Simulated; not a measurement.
# CSNH5, a composed functional: a self-consistent calculation at fixed positions

Program: an electronic-structure code (development build), plane waves with its own PAW datasets. The system is an isolated atom, molecule or cluster in a periodic box.

## Input

Lengths are in Å, energies in eV and positions fractional. Keys for the starting density, mixing and convergence are left out.

```yaml
crystal:
  lattice:
    - [13.470741, 0.0, 0.0]
    - [0.0, 14.336523, 0.0]
    - [0.0, 0.0, 12.948208]
  atoms:
    - { symbol: C, position: [0.523470348, 0.550773149, 0.470947912] }
    - { symbol: S, position: [0.499241948, 0.491801582, 0.586859683] }
    - { symbol: "N", position: [0.458878752, 0.388397255, 0.528795522] }
    - { symbol: H, position: [0.465986586, 0.538673914, 0.413140317] }
    - { symbol: H, position: [0.602885465, 0.534854094, 0.446730645] }
    - { symbol: H, position: [0.535155484, 0.626867221, 0.494058333] }
    - { symbol: H, position: [0.509143603, 0.373132779, 0.472168975] }
    - { symbol: H, position: [0.397114535, 0.406412116, 0.495702453] }
kpoints:
  mp_grid: { grid: [1, 1, 1], shift: [0, 0, 0] }
magnetization:
  spin_polarized: false
scf:
  occupations: { method: methfessel_paxton, width: 0.0835 }
hamiltonian:
  pseudopotentials: { kind: paw }
  xc:
    exchange: pbe
    correlation: pbe
    exx: { coeff: 0.409, omega: 0.169 }
basis:
  ecutwfc: 420
```

## Result

- Free energy: -1617.7482 eV per cell, -202.2185 eV per atom (its zero depends on the PAW datasets)
- Valence electrons: 20
- k-points at the start of the run: 1
- Spin: not polarised

Electrons near each atom are the smooth valence density's integral over a sphere (radii in Å: C 1.06, S 1.32, N 1.02, H 0.66). The spheres may overlap, only waves up to 11 Å⁻¹ are summed, and the values aren't ionic charges.

| Atom | Electrons |
|---|---|
| C 1 | 4.49 |
| S 2 | 5.85 |
| N 3 | 5.42 |
| H 4 | 0.87 |
| H 5 | 0.83 |
| H 6 | 0.82 |
| H 7 | 0.96 |
| H 8 | 1.07 |

Long-wave Fourier components of the smooth valence density, as its integral over the cell times exp(-iG·r), in electrons:

| h k l | d, Å | Re | Im |
|---|---|---|---|
| 0 1 0 | 14.336 | -17.3 | -2.39 |
| 1 0 0 | 13.471 | -18.8 | -0.66 |
| 0 0 1 | 12.948 | -18.1 | 2.32 |
| 1 1 0 | 9.817 | 14.8 | 2.56 |
| 1 -1 0 | 9.817 | 17.7 | -1.86 |
| 0 1 1 | 9.609 | 16.7 | 0.20 |
| 0 1 -1 | 9.609 | 14.5 | 4.38 |
| 1 0 1 | 9.335 | 17.5 | -1.59 |
| 1 0 -1 | 9.335 | 16.6 | 2.87 |
| 1 1 1 | 7.823 | -14.7 | -0.53 |
| 1 1 -1 | 7.823 | -11.8 | -4.39 |
| 1 -1 1 | 7.823 | -15.4 | 3.88 |
| 1 -1 -1 | 7.823 | -16.7 | -0.33 |
| 0 2 0 | 7.168 | 10.8 | 2.96 |

This state isn't known to be the ground state.
